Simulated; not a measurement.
# W9Al18, PBE: a self-consistent calculation at fixed positions

Program: an electronic-structure code (development build), plane waves with its own PAW datasets. The cell is a slab in vacuum. It was generated, and needn't be a real material.

## Input

Lengths are in Å, energies in eV and positions fractional. Keys for the starting density, mixing and convergence are left out.

```yaml
crystal:
  lattice:
    - [6.757654, 0.0, 0.0]
    - [0.188298, 4.79816, 0.0]
    - [0.0, 0.0, 21.200725]
  atoms:
    - { symbol: W, position: [0.167197, 0.281359, 0.089344] }
    - { symbol: W, position: [0.158857, 0.793147, 0.277941] }
    - { symbol: W, position: [0.151466, 0.275321, 0.476799] }
    - { symbol: W, position: [0.854367, 0.797677, 0.085155] }
    - { symbol: W, position: [0.810534, 0.290425, 0.286948] }
    - { symbol: W, position: [0.813696, 0.807321, 0.473377] }
    - { symbol: W, position: [0.495517, 0.051652, 0.181303] }
    - { symbol: W, position: [0.492966, 0.545564, 0.378573] }
    - { symbol: W, position: [0.457984, 0.025658, 0.57851] }
    - { symbol: Al, position: [0.179993, 0.784822, 0.014422] }
    - { symbol: Al, position: [0.166163, 0.287403, 0.212664] }
    - { symbol: Al, position: [0.159977, 0.803753, 0.406523] }
    - { symbol: Al, position: [0.836266, 0.293237, 0.147899] }
    - { symbol: Al, position: [0.837314, 0.820963, 0.348319] }
    - { symbol: Al, position: [0.817174, 0.292098, 0.540626] }
    - { symbol: Al, position: [0.494908, 0.530032, 0.113298] }
    - { symbol: Al, position: [0.495731, 0.032736, 0.313138] }
    - { symbol: Al, position: [0.492813, 0.549395, 0.510807] }
    - { symbol: Al, position: [0.142425, 0.788797, 0.142594] }
    - { symbol: Al, position: [0.149465, 0.295644, 0.340674] }
    - { symbol: Al, position: [0.139428, 0.767572, 0.538614] }
    - { symbol: Al, position: [0.824911, 0.276752, 0.017393] }
    - { symbol: Al, position: [0.832121, 0.794441, 0.215698] }
    - { symbol: Al, position: [0.828711, 0.2903, 0.415493] }
    - { symbol: Al, position: [0.476337, 0.043333, 0.046877] }
    - { symbol: Al, position: [0.482471, 0.53404, 0.243609] }
    - { symbol: Al, position: [0.478157, 0.041424, 0.436778] }
kpoints:
  mp_grid: { grid: [3, 4, 1], shift: [0.0, 0.5, 0.0] }
magnetization:
  spin_polarized: false
scf:
  occupations: { method: fermi_dirac }
  lower_state_search: "off"
hamiltonian:
  pseudopotentials: { kind: paw }
  xc: pbe
basis:
  ecutwfc: 420
```

## Result

- Free energy: -103128.1832 eV per cell, -3819.5623 eV per atom (its zero depends on the PAW datasets)
- Energy extrapolated to zero smearing: -103127.8642 eV per cell
- Valence electrons: 180
- k-points at the start of the run: 6
- Spin: not polarised

Electrons near each atom are the smooth valence density's integral over a sphere (radii in Å: W 1.40, Al 1.40). The spheres may overlap, only waves up to 11 Å⁻¹ are summed, and the values aren't ionic charges.

| Atom | Electrons |
|---|---|
| W 1 | 12.57 |
| W 2 | 12.55 |
| W 3 | 12.45 |
| W 4 | 12.51 |
| W 5 | 12.50 |
| W 6 | 12.50 |
| W 7 | 12.46 |
| W 8 | 12.47 |
| W 9 | 12.10 |
| Al 10 | 2.05 |
| Al 11 | 2.60 |
| Al 12 | 2.58 |
| Al 13 | 2.53 |
| Al 14 | 2.63 |
| Al 15 | 2.17 |
| Al 16 | 2.37 |
| Al 17 | 2.57 |
| Al 18 | 2.39 |
| Al 19 | 2.79 |
| Al 20 | 2.52 |
| Al 21 | 2.25 |
| Al 22 | 1.98 |
| Al 23 | 2.50 |
| Al 24 | 2.66 |
| Al 25 | 2.26 |
| Al 26 | 2.56 |
| Al 27 | 2.58 |

Long-wave Fourier components of the smooth valence density, as its integral over the cell times exp(-iG·r), in electrons:

| h k l | d, Å | Re | Im |
|---|---|---|---|
| 0 0 1 | 21.201 | -30.5 | -87.9 |
| 0 0 2 | 10.600 | 18.9 | -15.0 |
| 0 0 3 | 7.067 | -16.9 | -13.6 |
| 1 0 0 | 6.753 | 0.85 | -3.05 |
| 1 0 1 | 6.434 | 12.2 | -5.92 |
| 1 0 -1 | 6.434 | 10.2 | 5.53 |
| 1 0 2 | 5.695 | 1.45 | 1.81 |
| 1 0 -2 | 5.695 | 12.3 | -3.39 |
| 0 0 4 | 5.300 | 5.14 | -21.6 |
| 1 0 3 | 4.882 | 2.52 | -11.3 |
| 1 0 -3 | 4.882 | -3.11 | 14.7 |
| 0 1 0 | 4.798 | 13.9 | -3.00 |
| 0 1 1 | 4.680 | 0.52 | 0.08 |
| 0 1 -1 | 4.680 | 1.72 | -2.38 |

This state isn't known to be the ground state.
